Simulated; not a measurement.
# PrAg2Se4Sb, PBE: a self-consistent calculation at fixed positions

Program: an electronic-structure code (development build), plane waves with its own PAW datasets. The cell is a known structure type with other elements put in, then strained and with its atoms displaced. It was generated, and needn't be a real material.

## Input

Lengths are in Å, energies in eV and positions fractional. Keys for the starting density, mixing and convergence are left out.

```yaml
crystal:
  lattice:
    - [-3.577235, 3.520129, 4.369266]
    - [3.547662, -3.387181, 4.236638]
    - [3.64146, 3.451406, -4.260771]
  atoms:
    - { symbol: Pr, position: [0.001358, 0.995887, 0.960843] }
    - { symbol: Ag, position: [0.705455, 0.209025, 0.476051] }
    - { symbol: Ag, position: [0.229189, 0.751119, 0.478571] }
    - { symbol: Se, position: [0.868776, 0.461476, 0.016654] }
    - { symbol: Se, position: [0.513703, 0.529198, 0.406959] }
    - { symbol: Se, position: [0.463812, 0.883105, 0.004918] }
    - { symbol: Se, position: [0.161246, 0.161859, 0.614051] }
    - { symbol: Sb, position: [0.530314, 0.5061, 0.026519] }
kpoints:
  mp_grid: { grid: [4, 4, 4], shift: [0.0, 0.0, 0.0] }
magnetization:
  spin_polarized: false
scf:
  occupations: { method: fermi_dirac }
  lower_state_search: "off"
hamiltonian:
  pseudopotentials: { kind: paw }
  xc: pbe
basis:
  ecutwfc: 420
```

## Result

- Free energy: -50478.1265 eV per cell, -6309.7658 eV per atom (its zero depends on the PAW datasets)
- Energy extrapolated to zero smearing: -50477.8035 eV per cell
- Valence electrons: 130
- k-points at the start of the run: 36
- Spin: not polarised

Electrons near each atom are the smooth valence density's integral over a sphere (radii in Å: Pr 1.40, Ag 1.40, Se 1.40, Sb 1.40). The spheres may overlap, only waves up to 11 Å⁻¹ are summed, and the values aren't ionic charges.

| Atom | Electrons |
|---|---|
| Pr 1 | 10.31 |
| Ag 2 | 18.04 |
| Ag 3 | 18.10 |
| Se 4 | 15.25 |
| Se 5 | 15.12 |
| Se 6 | 15.11 |
| Se 7 | 15.07 |
| Sb 8 | 13.35 |

Long-wave Fourier components of the smooth valence density, as its integral over the cell times exp(-iG·r), in electrons:

| h k l | d, Å | Re | Im |
|---|---|---|---|
| 1 0 -1 | 5.536 | -8.51 | 1.01 |
| 1 0 0 | 5.499 | -15.7 | -1.87 |
| 0 1 0 | 5.497 | -8.05 | -2.10 |
| 0 1 -1 | 5.334 | -13.3 | -4.20 |
| 0 0 1 | 5.050 | -5.92 | -4.77 |
| 1 -1 0 | 4.958 | -7.50 | -4.15 |
| 1 1 -1 | 4.301 | -34.7 | -8.72 |
| 1 -1 -1 | 3.594 | 5.00 | -8.03 |
| 1 -1 1 | 3.484 | 3.99 | 5.41 |
| 1 1 0 | 3.303 | 34.3 | -26.6 |
| 2 0 -1 | 3.293 | 37.7 | 39.2 |
| 1 1 -2 | 3.247 | 42.7 | -39.2 |
| 0 2 -1 | 3.206 | 41.5 | 40.2 |
| 0 1 1 | 3.022 | 2.79 | 23.1 |

This state isn't known to be the ground state.
